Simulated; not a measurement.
# NbF6Rb2, PBEsol: a self-consistent calculation at fixed positions

Program: an electronic-structure code (development build), plane waves with its own PAW datasets. The cell is strained, with displaced atoms. It was generated, and needn't be a real material.

## Input

Lengths are in Å, energies in eV and positions fractional. Keys for the starting density, mixing and convergence are left out.

```yaml
crystal:
  lattice:
    - [3.161789, 5.448804, -0.041357]
    - [-2.798587, 5.239109, -0.200487]
    - [0.125833, -0.110412, 4.843115]
  atoms:
    - { symbol: Nb, position: [0.001426, 0.002464, 0.012029] }
    - { symbol: F, position: [0.161572, 0.673591, 0.200949] }
    - { symbol: F, position: [0.159295, 0.156356, 0.200213] }
    - { symbol: F, position: [0.685376, 0.159945, 0.201322] }
    - { symbol: F, position: [0.844943, 0.299843, 0.806941] }
    - { symbol: F, position: [0.314361, 0.845514, 0.78376] }
    - { symbol: F, position: [0.841139, 0.837451, 0.794287] }
    - { symbol: Rb, position: [0.34031, 0.327219, 0.675502] }
    - { symbol: Rb, position: [0.660931, 0.670183, 0.332076] }
kpoints:
  mp_grid: { grid: [4, 4, 4], shift: [0.5, 0.5, 0.0] }
magnetization:
  spin_polarized: true
scf:
  occupations: { method: fermi_dirac }
hamiltonian:
  pseudopotentials: { kind: paw }
  xc: pbesol
basis:
  ecutwfc: 420
```

## Result

- Free energy: -15741.7121 eV per cell, -1749.0791 eV per atom (its zero depends on the PAW datasets)
- Energy extrapolated to zero smearing: -15741.6478 eV per cell
- Valence electrons: 73
- k-points at the start of the run: 32
- Spin: collinear
- Total spin moment of the cell: about 1.0 μB

Electrons near each atom are the smooth valence density's integral over a sphere (radii in Å: Nb 1.40, F 0.96, Rb 1.40). The spheres may overlap, only waves up to 11 Å⁻¹ are summed, and the values aren't ionic charges. The spin moments are the program's own, from other spheres that don't overlap.

| Atom | Electrons | Spin moment, μB |
|---|---|---|
| Nb 1 | 12.46 | 0.40 |
| F 2 | 6.73 | 0.01 |
| F 3 | 6.77 | 0.02 |
| F 4 | 6.75 | 0.02 |
| F 5 | 6.77 | 0.01 |
| F 6 | 6.72 | 0.02 |
| F 7 | 6.72 | 0.01 |
| Rb 8 | 7.45 | 0.00 |
| Rb 9 | 7.45 | 0.00 |

Long-wave Fourier components of the smooth valence density, as its integral over the cell times exp(-iG·r), in electrons:

| h k l | d, Å | Re | Im |
|---|---|---|---|
| 1 0 0 | 5.355 | 11.9 | -0.23 |
| 1 1 0 | 5.330 | 12.5 | 0.02 |
| 0 1 0 | 5.041 | 12.8 | -0.53 |
| 0 0 1 | 4.834 | 14.8 | -0.41 |
| 1 1 -1 | 3.670 | 12.2 | 0.61 |
| 1 0 1 | 3.634 | 12.5 | -0.29 |
| 0 1 -1 | 3.617 | 13.2 | -1.73 |
| 1 0 -1 | 3.544 | 13.9 | 0.81 |
| 1 1 1 | 3.498 | 13.1 | -0.33 |
| 0 1 1 | 3.374 | 10.2 | -0.78 |
| 2 1 0 | 3.150 | 4.89 | 0.23 |
| 1 -1 0 | 2.972 | 4.34 | 0.64 |
| 1 2 0 | 2.959 | 4.35 | -2.51 |
| 2 0 0 | 2.677 | -12.7 | 0.10 |

This state isn't known to be the ground state.
